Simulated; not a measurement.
# Sc5As4, PBE: a self-consistent calculation at fixed positions

Program: an electronic-structure code (development build), plane waves with its own PAW datasets. The cell is a known structure type with other elements put in, at an estimated volume. It was generated, and needn't be a real material.

## Input

Lengths are in Å, energies in eV and positions fractional. Keys for the starting density, mixing and convergence are left out.

```yaml
crystal:
  lattice:
    - [0.0, 0.0, 3.561461]
    - [5.087096, -5.087096, 1.78073]
    - [5.087096, 5.087096, -1.78073]
  atoms:
    - { symbol: Sc, position: [0.0, 0.0, 0.0] }
    - { symbol: As, position: [0.284, 0.7678, 0.3358] }
    - { symbol: As, position: [0.0518, 0.6642, 0.7678] }
    - { symbol: As, position: [0.716, 0.2322, 0.6642] }
    - { symbol: As, position: [0.9482, 0.3358, 0.2322] }
    - { symbol: Sc, position: [0.3682, 0.9368, 0.6732] }
    - { symbol: Sc, position: [0.305, 0.3268, 0.9368] }
    - { symbol: Sc, position: [0.6318, 0.0632, 0.3268] }
    - { symbol: Sc, position: [0.695, 0.6732, 0.0632] }
kpoints:
  mp_grid: { grid: [5, 3, 3], shift: [0.0, 0.5, 0.5] }
magnetization:
  spin_polarized: false
scf:
  occupations: { method: fermi_dirac }
  lower_state_search: "off"
hamiltonian:
  pseudopotentials: { kind: paw }
  xc: pbe
basis:
  ecutwfc: 420
```

## Result

- Free energy: -30110.9959 eV per cell, -3345.6662 eV per atom (its zero depends on the PAW datasets)
- Energy extrapolated to zero smearing: -30110.9019 eV per cell
- Valence electrons: 115
- k-points at the start of the run: 23
- Spin: not polarised

Electrons near each atom are the smooth valence density's integral over a sphere (radii in Å: Sc 1.40, As 1.40). The spheres may overlap, only waves up to 11 Å⁻¹ are summed, and the values aren't ionic charges.

| Atom | Electrons |
|---|---|
| Sc 1 | 9.71 |
| As 2 | 14.17 |
| As 3 | 14.17 |
| As 4 | 14.17 |
| As 5 | 14.17 |
| Sc 6 | 9.69 |
| Sc 7 | 9.69 |
| Sc 8 | 9.69 |
| Sc 9 | 9.69 |

Long-wave Fourier components of the smooth valence density, as its integral over the cell times exp(-iG·r), in electrons:

| h k l | d, Å | Re | Im |
|---|---|---|---|
| 0 0 1 | 7.194 | 7.58 | 0.00 |
| 0 1 0 | 7.194 | 7.58 | 0.00 |
| 0 1 1 | 5.087 | -9.00 | 0.00 |
| 0 1 -1 | 5.087 | -9.00 | 0.00 |
| 0 0 2 | 3.597 | -23.4 | 0.00 |
| 0 2 0 | 3.597 | -23.4 | 0.00 |
| 1 0 0 | 3.361 | 8.68 | 0.00 |
| 1 0 -1 | 3.361 | 8.68 | 0.00 |
| 1 1 0 | 3.361 | 8.68 | 0.00 |
| 1 1 -1 | 3.361 | 8.68 | 0.00 |
| 0 1 2 | 3.217 | -5.20 | 0.00 |
| 0 2 1 | 3.217 | 14.6 | 0.00 |
| 0 1 -2 | 3.217 | 14.6 | 0.00 |
| 0 2 -1 | 3.217 | -5.20 | 0.00 |

This state isn't known to be the ground state.
